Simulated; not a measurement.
# Ca3OGe, PBE: a self-consistent calculation at fixed positions

Program: an electronic-structure code (development build), plane waves with its own PAW datasets. The cell is strained, with displaced atoms. It was generated, and needn't be a real material.

## Input

Lengths are in Å, energies in eV and positions fractional. Keys for the starting density, mixing and convergence are left out.

```yaml
crystal:
  lattice:
    - [4.691933, -0.002746, 0.01299]
    - [-0.002746, 4.595654, -0.008355]
    - [0.01299, -0.008355, 4.629232]
  atoms:
    - { symbol: Ca, position: [0.501006, 0.468946, 0.064845] }
    - { symbol: Ca, position: [0.982864, 0.515679, 0.503143] }
    - { symbol: Ca, position: [0.386764, 0.996884, 0.479982] }
    - { symbol: O, position: [0.506143, 0.525249, 0.500222] }
    - { symbol: Ge, position: [0.979073, 0.028686, 0.949082] }
kpoints:
  mp_grid: { grid: [4, 4, 4], shift: [0.0, 0.0, 0.0] }
magnetization:
  spin_polarized: false
scf:
  occupations: { method: fermi_dirac }
  lower_state_search: "off"
hamiltonian:
  pseudopotentials: { kind: paw }
  xc: pbe
basis:
  ecutwfc: 420
```

## Result

- Free energy: -10317.0228 eV per cell, -2063.4046 eV per atom (its zero depends on the PAW datasets)
- Energy extrapolated to zero smearing: -10317.0217 eV per cell
- Valence electrons: 50
- k-points at the start of the run: 36
- Spin: not polarised

Electrons near each atom are the smooth valence density's integral over a sphere (radii in Å: Ca 1.40, O 0.95, Ge 1.40). The spheres may overlap, only waves up to 11 Å⁻¹ are summed, and the values aren't ionic charges.

| Atom | Electrons |
|---|---|
| Ca 1 | 8.76 |
| Ca 2 | 8.63 |
| Ca 3 | 8.65 |
| O 4 | 5.73 |
| Ge 5 | 12.93 |

Long-wave Fourier components of the smooth valence density, as its integral over the cell times exp(-iG·r), in electrons:

| h k l | d, Å | Re | Im |
|---|---|---|---|
| 1 0 0 | 4.692 | 0.73 | -2.27 |
| 0 0 1 | 4.629 | -2.06 | 0.00 |
| 0 1 0 | 4.596 | -0.87 | -1.85 |
| 1 0 1 | 3.304 | 6.53 | 10.7 |
| 1 0 -1 | 3.286 | 8.30 | -1.96 |
| 1 -1 0 | 3.285 | 9.89 | -2.57 |
| 1 1 0 | 3.281 | 10.4 | -4.43 |
| 0 1 -1 | 3.267 | 8.73 | -8.93 |
| 0 1 1 | 3.256 | 8.94 | 0.35 |
| 1 -1 1 | 2.687 | 15.7 | 6.54 |
| 1 1 1 | 2.679 | 17.9 | 5.92 |
| 1 1 -1 | 2.675 | 17.7 | 3.49 |
| 1 -1 -1 | 2.671 | 18.9 | 4.31 |
| 2 0 0 | 2.346 | 21.1 | 7.09 |

This state isn't known to be the ground state.
